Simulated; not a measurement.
# Ru8Ga2Sc3Na, a composed functional: a self-consistent calculation at fixed positions

Program: an electronic-structure code (development build), plane waves with its own PAW datasets. The cell is a known structure type with other elements put in, at an estimated volume. It was generated, and needn't be a real material.

## Input

Lengths are in Å, energies in eV and positions fractional. Keys for the starting density, mixing and convergence are left out.

```yaml
crystal:
  lattice:
    - [7.000951, 0.0, 0.0]
    - [-3.500476, 6.063002, 0.0]
    - [0.0, 0.0, 5.642491]
  atoms:
    - { symbol: Ru, position: [0.33333, 0.66667, 0.76685] }
    - { symbol: Ru, position: [0.66667, 0.33333, 0.23315] }
    - { symbol: Ru, position: [0.65026, 0.82513, 0.23565] }
    - { symbol: Ru, position: [0.17487, 0.82513, 0.23565] }
    - { symbol: Ru, position: [0.17487, 0.34974, 0.23565] }
    - { symbol: Ru, position: [0.82513, 0.65026, 0.76435] }
    - { symbol: Ru, position: [0.82513, 0.17487, 0.76435] }
    - { symbol: Ru, position: [0.34974, 0.17487, 0.76435] }
    - { symbol: Ga, position: [0.33333, 0.66667, 0.39265] }
    - { symbol: Ga, position: [0.66667, 0.33333, 0.60735] }
    - { symbol: Sc, position: [0.5, 0.0, 0.0] }
    - { symbol: Sc, position: [0.0, 0.5, 0.0] }
    - { symbol: Sc, position: [0.5, 0.5, 0.0] }
    - { symbol: Na, position: [0.0, 0.0, 0.5] }
kpoints:
  mp_grid: { grid: [3, 3, 3], shift: [0.0, 0.0, 0.5] }
magnetization:
  spin_polarized: false
scf:
  occupations: { method: fermi_dirac }
  lower_state_search: "off"
hamiltonian:
  pseudopotentials: { kind: paw }
  xc: { exchange: r2scan, correlation: pbe }
basis:
  ecutwfc: 500
```

## Result

- Free energy: -62585.4765 eV per cell, -4470.3912 eV per atom (its zero depends on the PAW datasets)
- Energy extrapolated to zero smearing: -62585.1287 eV per cell
- Valence electrons: 196
- k-points at the start of the run: 7
- Spin: not polarised

Electrons near each atom are the smooth valence density's integral over a sphere (radii in Å: Ru 1.40, Ga 1.40, Sc 1.40, Na 1.40). The spheres may overlap, only waves up to 11 Å⁻¹ are summed, and the values aren't ionic charges.

| Atom | Electrons |
|---|---|
| Ru 1 | 15.47 |
| Ru 2 | 15.47 |
| Ru 3 | 15.38 |
| Ru 4 | 15.38 |
| Ru 5 | 15.38 |
| Ru 6 | 15.38 |
| Ru 7 | 15.38 |
| Ru 8 | 15.38 |
| Ga 9 | 14.01 |
| Ga 10 | 14.01 |
| Sc 11 | 10.69 |
| Sc 12 | 10.69 |
| Sc 13 | 10.69 |
| Na 14 | 8.78 |

Long-wave Fourier components of the smooth valence density, as its integral over the cell times exp(-iG·r), in electrons:

| h k l | d, Å | Re | Im |
|---|---|---|---|
| 1 -1 0 | 6.063 | -18.0 | 0.00 |
| 0 1 0 | 6.063 | -18.0 | 0.00 |
| 1 0 0 | 6.063 | -18.0 | 0.00 |
| 0 0 1 | 5.643 | 11.9 | 0.00 |
| 0 1 1 | 4.130 | 6.28 | 0.00 |
| 0 1 -1 | 4.130 | -21.8 | 0.00 |
| 1 0 1 | 4.130 | -21.8 | 0.00 |
| 1 0 -1 | 4.130 | 6.28 | 0.00 |
| 1 -1 1 | 4.130 | 6.28 | 0.00 |
| 1 -1 -1 | 4.130 | -21.8 | 0.00 |
| 1 -2 0 | 3.501 | 20.0 | 0.00 |
| 1 1 0 | 3.501 | 20.0 | 0.00 |
| 2 -1 0 | 3.501 | 20.0 | 0.00 |
| 2 -2 0 | 3.031 | -22.1 | 0.00 |

This state isn't known to be the ground state.
